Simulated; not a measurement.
# In8Au4Ca4, PBE: a self-consistent calculation at fixed positions

Program: an electronic-structure code (development build), plane waves with its own PAW datasets. The cell is disordered. It was generated, and needn't be a real material.

## Input

Lengths are in Å, energies in eV and positions fractional. Keys for the starting density, mixing and convergence are left out.

```yaml
crystal:
  lattice:
    - [7.115117, 0.015145, -0.273024]
    - [-0.067671, 6.851386, -0.956011]
    - [0.361191, 0.347691, 7.743141]
  atoms:
    - { symbol: In, position: [0.326736, 0.148677, 0.281602] }
    - { symbol: In, position: [0.593504, 0.856156, 0.322597] }
    - { symbol: In, position: [0.681948, 0.451266, 0.891737] }
    - { symbol: In, position: [0.823187, 0.815606, 0.819332] }
    - { symbol: In, position: [0.314751, 0.471016, 0.568219] }
    - { symbol: In, position: [0.230223, 0.851363, 0.491033] }
    - { symbol: In, position: [0.037742, 0.144727, 0.753642] }
    - { symbol: In, position: [0.286987, 0.427475, 0.909352] }
    - { symbol: Au, position: [0.615777, 0.074935, 0.040849] }
    - { symbol: Au, position: [0.254701, 0.838371, 0.846824] }
    - { symbol: Au, position: [0.370274, 0.541641, 0.2386] }
    - { symbol: Au, position: [0.902808, 0.071961, 0.424981] }
    - { symbol: Ca, position: [0.533039, 0.116225, 0.653353] }
    - { symbol: Ca, position: [0.022255, 0.759382, 0.154714] }
    - { symbol: Ca, position: [0.720389, 0.472272, 0.448711] }
    - { symbol: Ca, position: [0.971083, 0.293444, 0.1245] }
kpoints:
  mp_grid: { grid: [3, 3, 3], shift: [0.0, 0.0, 0.0] }
magnetization:
  spin_polarized: false
scf:
  occupations: { method: fermi_dirac }
  lower_state_search: "off"
hamiltonian:
  pseudopotentials: { kind: paw }
  xc: pbe
basis:
  ecutwfc: 420
```

## Result

- Free energy: -104648.9247 eV per cell, -6540.5578 eV per atom (its zero depends on the PAW datasets)
- Energy extrapolated to zero smearing: -104648.8098 eV per cell
- Valence electrons: 220
- k-points at the start of the run: 14
- Spin: not polarised

Electrons near each atom are the smooth valence density's integral over a sphere (radii in Å: In 1.40, Au 1.40, Ca 1.40). The spheres may overlap, only waves up to 11 Å⁻¹ are summed, and the values aren't ionic charges.

| Atom | Electrons |
|---|---|
| In 1 | 11.60 |
| In 2 | 11.65 |
| In 3 | 11.53 |
| In 4 | 11.51 |
| In 5 | 11.62 |
| In 6 | 11.66 |
| In 7 | 11.58 |
| In 8 | 11.66 |
| Au 9 | 17.86 |
| Au 10 | 17.82 |
| Au 11 | 17.99 |
| Au 12 | 17.92 |
| Ca 13 | 8.60 |
| Ca 14 | 8.54 |
| Ca 15 | 8.48 |
| Ca 16 | 8.61 |

Long-wave Fourier components of the smooth valence density, as its integral over the cell times exp(-iG·r), in electrons:

| h k l | d, Å | Re | Im |
|---|---|---|---|
| 0 0 1 | 7.725 | 4.84 | -6.30 |
| 1 0 0 | 7.120 | -13.4 | -16.8 |
| 0 1 0 | 6.888 | 19.3 | -3.34 |
| 0 1 -1 | 5.399 | -4.99 | -3.30 |
| 1 0 1 | 5.257 | -2.10 | 16.9 |
| 1 0 -1 | 5.214 | -7.12 | -5.67 |
| 1 -1 0 | 4.954 | 3.92 | 17.7 |
| 1 1 0 | 4.946 | 28.9 | 16.7 |
| 0 1 1 | 4.917 | -9.85 | 2.05 |
| 1 -1 1 | 4.316 | 3.84 | -6.53 |
| 1 1 -1 | 4.288 | -19.9 | 5.51 |
| 1 1 1 | 4.053 | -7.28 | 18.1 |
| 1 -1 -1 | 4.038 | -31.7 | -5.95 |
| 0 0 2 | 3.862 | -5.81 | 29.9 |

This state isn't known to be the ground state.
